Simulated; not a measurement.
# Hg8Lu4Cd2, PBEsol: a self-consistent calculation at fixed positions

Program: an electronic-structure code (development build), plane waves with its own PAW datasets. The cell is a known structure type with other elements put in, at an estimated volume. It was generated, and needn't be a real material.

## Input

Lengths are in Å, energies in eV and positions fractional. Keys for the starting density, mixing and convergence are left out.

```yaml
crystal:
  lattice:
    - [0.0, 5.694367, 5.694367]
    - [5.694367, 0.0, 5.694367]
    - [5.694367, 5.694367, 0.0]
  atoms:
    - { symbol: Hg, position: [0.378, 0.378, 0.378] }
    - { symbol: Hg, position: [0.384, 0.872, 0.872] }
    - { symbol: Hg, position: [0.378, 0.378, 0.866] }
    - { symbol: Hg, position: [0.872, 0.384, 0.872] }
    - { symbol: Hg, position: [0.866, 0.378, 0.378] }
    - { symbol: Hg, position: [0.872, 0.872, 0.872] }
    - { symbol: Hg, position: [0.378, 0.866, 0.378] }
    - { symbol: Hg, position: [0.872, 0.872, 0.384] }
    - { symbol: Lu, position: [0.625, 0.625, 0.625] }
    - { symbol: Lu, position: [0.125, 0.625, 0.625] }
    - { symbol: Lu, position: [0.625, 0.625, 0.125] }
    - { symbol: Lu, position: [0.625, 0.125, 0.625] }
    - { symbol: Cd, position: [0.0, 0.0, 0.0] }
    - { symbol: Cd, position: [0.25, 0.25, 0.25] }
kpoints:
  mp_grid: { grid: [3, 3, 3], shift: [0.0, 0.0, 0.0] }
magnetization:
  spin_polarized: false
scf:
  occupations: { method: fermi_dirac }
  lower_state_search: "off"
hamiltonian:
  pseudopotentials: { kind: paw }
  xc: pbesol
basis:
  ecutwfc: 420
```

## Result

- Free energy: -184155.0007 eV per cell, -13153.9286 eV per atom (its zero depends on the PAW datasets)
- Energy extrapolated to zero smearing: -184154.8741 eV per cell
- Valence electrons: 300
- k-points at the start of the run: 4
- Spin: not polarised

Electrons near each atom are the smooth valence density's integral over a sphere (radii in Å: Hg 1.40, Lu 1.40, Cd 1.40). The spheres may overlap, only waves up to 11 Å⁻¹ are summed, and the values aren't ionic charges.

| Atom | Electrons |
|---|---|
| Hg 1 | 18.76 |
| Hg 2 | 18.76 |
| Hg 3 | 18.76 |
| Hg 4 | 18.76 |
| Hg 5 | 18.76 |
| Hg 6 | 18.76 |
| Hg 7 | 18.76 |
| Hg 8 | 18.76 |
| Lu 9 | 22.97 |
| Lu 10 | 22.97 |
| Lu 11 | 22.97 |
| Lu 12 | 22.97 |
| Cd 13 | 19.12 |
| Cd 14 | 19.12 |

Long-wave Fourier components of the smooth valence density, as its integral over the cell times exp(-iG·r), in electrons:

| h k l | d, Å | Re | Im |
|---|---|---|---|
| 0 0 1 | 6.575 | -16.7 | 16.7 |
| 0 1 0 | 6.575 | -16.7 | 16.7 |
| 1 0 0 | 6.575 | -16.7 | 16.7 |
| 1 1 1 | 6.575 | -16.7 | -16.7 |
| 1 2 1 | 4.027 | 31.7 | 0.00 |
| 2 1 1 | 4.027 | 31.7 | 0.00 |
| 0 1 -1 | 4.027 | 31.7 | 0.00 |
| 1 0 -1 | 4.027 | 31.7 | 0.00 |
| 1 1 2 | 4.027 | 31.7 | 0.00 |
| 1 -1 0 | 4.027 | 31.7 | 0.00 |
| 0 1 2 | 3.434 | 39.7 | 39.7 |
| 0 2 1 | 3.434 | 39.7 | 39.7 |
| 1 0 2 | 3.434 | 39.7 | 39.7 |
| 1 1 -1 | 3.434 | 39.7 | -39.7 |

This state isn't known to be the ground state.
